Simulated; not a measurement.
# Mg2Sb2Eu, HSE06: a self-consistent calculation at fixed positions

Program: an electronic-structure code (development build), plane waves with its own PAW datasets. The cell is strained, with displaced atoms. It was generated, and needn't be a real material.

## Input

Lengths are in Å, energies in eV and positions fractional. Keys for the starting density, mixing and convergence are left out.

```yaml
crystal:
  lattice:
    - [4.721033, -0.004933, -0.00524]
    - [-2.364789, 4.071755, -0.005188]
    - [-0.008621, -0.014833, 7.696186]
  atoms:
    - { symbol: Mg, position: [0.334767, 0.62847, 0.618867] }
    - { symbol: Mg, position: [0.679393, 0.32996, 0.356247] }
    - { symbol: Sb, position: [0.613865, 0.292254, 0.752539] }
    - { symbol: Sb, position: [0.334893, 0.673403, 0.217888] }
    - { symbol: Eu, position: [0.994416, 0.051853, 0.993417], spin: 7.0 }
kpoints:
  mp_grid: { grid: [5, 5, 3], shift: [0, 0, 0] }
magnetization:
  spin_polarized: true
scf:
  occupations: { method: fermi_dirac }
hamiltonian:
  pseudopotentials: { kind: paw }
  xc: hse06
basis:
  ecutwfc: 420
```

## Result

- Free energy: -25598.3665 eV per cell, -5119.6733 eV per atom (its zero depends on the PAW datasets)
- Energy extrapolated to zero smearing: -25598.3663 eV per cell
- Valence electrons: 67
- k-points at the start of the run: 38
- Spin: collinear
- Total spin moment of the cell: about 7.0 μB

Electrons near each atom are the smooth valence density's integral over a sphere (radii in Å: Mg 1.40, Sb 1.40, Eu 1.40). The spheres may overlap, only waves up to 11 Å⁻¹ are summed, and the values aren't ionic charges. The spin moments are the program's own, from other spheres that don't overlap.

| Atom | Electrons | Spin moment, μB |
|---|---|---|
| Mg 1 | 8.84 | -0.01 |
| Mg 2 | 8.82 | -0.01 |
| Sb 3 | 13.28 | -0.02 |
| Sb 4 | 13.28 | -0.02 |
| Eu 5 | 14.87 | 6.91 |

Long-wave Fourier components of the smooth valence density, as its integral over the cell times exp(-iG·r), in electrons:

| h k l | d, Å | Re | Im |
|---|---|---|---|
| 0 0 1 | 7.696 | 5.70 | -0.06 |
| 1 -1 0 | 4.087 | -6.15 | 4.91 |
| 1 0 0 | 4.080 | -9.37 | -1.54 |
| 0 1 0 | 4.069 | -5.88 | -5.99 |
| 0 0 2 | 3.848 | -10.1 | -3.11 |
| 1 0 -1 | 3.611 | 20.5 | 1.53 |
| 1 -1 -1 | 3.610 | 5.76 | 0.67 |
| 1 -1 1 | 3.610 | 21.5 | 7.43 |
| 0 1 -1 | 3.603 | 5.71 | -3.56 |
| 1 0 1 | 3.599 | 9.33 | -2.94 |
| 0 1 1 | 3.592 | 25.7 | -0.13 |
| 1 0 -2 | 2.805 | 34.8 | -3.28 |
| 1 -1 -2 | 2.802 | 2.40 | 5.78 |
| 1 -1 2 | 2.802 | 31.8 | 6.27 |

This state isn't known to be the ground state.
